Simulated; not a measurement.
# Te4B6, a composed functional: a self-consistent calculation at fixed positions

Program: an electronic-structure code (development build), plane waves with its own PAW datasets. The cell is a known structure type with other elements put in, then strained and with its atoms displaced. It was generated, and needn't be a real material.

## Input

Lengths are in Å, energies in eV and positions fractional. Keys for the starting density, mixing and convergence are left out.

```yaml
crystal:
  lattice:
    - [1.816002, 3.100964, 0.061996]
    - [-1.782695, 3.081735, 0.018916]
    - [0.19, 0.206026, 15.946047]
  atoms:
    - { symbol: Te, position: [0.342493, 0.320105, 0.144612] }
    - { symbol: Te, position: [0.724483, 0.66451, 0.648963] }
    - { symbol: Te, position: [0.344166, 0.343307, 0.365975] }
    - { symbol: Te, position: [0.663455, 0.57795, 0.854536] }
    - { symbol: B, position: [0.366462, 0.369159, 0.990363] }
    - { symbol: B, position: [0.588453, 0.67546, 0.459745] }
    - { symbol: B, position: [0.365725, 0.284992, 0.537329] }
    - { symbol: B, position: [0.702307, 0.624276, 0.017455] }
    - { symbol: B, position: [0.416763, 0.283833, 0.751862] }
    - { symbol: B, position: [0.611091, 0.745378, 0.279972] }
kpoints:
  mp_grid: { grid: [4, 4, 1], shift: [0, 0, 0] }
magnetization:
  spin_polarized: false
scf:
  occupations: { method: fermi_dirac, width: 0.0739 }
hamiltonian:
  pseudopotentials: { kind: paw }
  xc:
    exchange: pbe
    correlation: pbe
    exx: { coeff: 0.482, omega: 0.106 }
basis:
  ecutwfc: 420
```

## Result

The hybrid ran on the mesh above. Its free energy and density were then corrected to a 6×6×2 mesh, by adding the change that a PBE run showed between the two meshes.

- Free energy: -28873.1594 eV per cell, -2887.3159 eV per atom (its zero depends on the PAW datasets)
- Valence electrons: 82
- k-points at the start of the run: 10
- Spin: not polarised

Electrons near each atom are the smooth valence density's integral over a sphere (radii in Å: Te 1.40, B 1.15). The spheres may overlap, only waves up to 11 Å⁻¹ are summed, and the values aren't ionic charges.

| Atom | Electrons |
|---|---|
| Te 1 | 13.89 |
| Te 2 | 13.98 |
| Te 3 | 14.16 |
| Te 4 | 14.00 |
| B 5 | 2.44 |
| B 6 | 2.33 |
| B 7 | 2.20 |
| B 8 | 2.36 |
| B 9 | 2.31 |
| B 10 | 2.32 |

Long-wave Fourier components of the smooth valence density, as its integral over the cell times exp(-iG·r), in electrons:

| h k l | d, Å | Re | Im |
|---|---|---|---|
| 0 0 1 | 15.939 | -0.86 | 0.84 |
| 0 0 2 | 7.969 | -8.42 | 1.33 |
| 0 0 3 | 5.313 | 1.10 | -4.15 |
| 0 0 4 | 3.985 | -31.8 | 2.12 |
| 0 0 5 | 3.188 | 2.58 | -1.10 |
| 1 0 0 | 3.123 | -22.6 | 1.87 |
| 0 1 0 | 3.096 | -25.7 | -3.97 |
| 1 1 0 | 3.090 | -18.2 | 1.42 |
| 1 0 1 | 3.085 | -25.0 | 2.97 |
| 1 1 1 | 3.049 | 26.5 | -0.99 |
| 1 0 -1 | 3.046 | 23.0 | -2.76 |
| 0 1 -1 | 3.043 | 17.3 | 1.14 |
| 0 1 1 | 3.035 | -21.4 | -5.82 |
| 1 1 -1 | 3.019 | -17.9 | -3.86 |

This state isn't known to be the ground state.
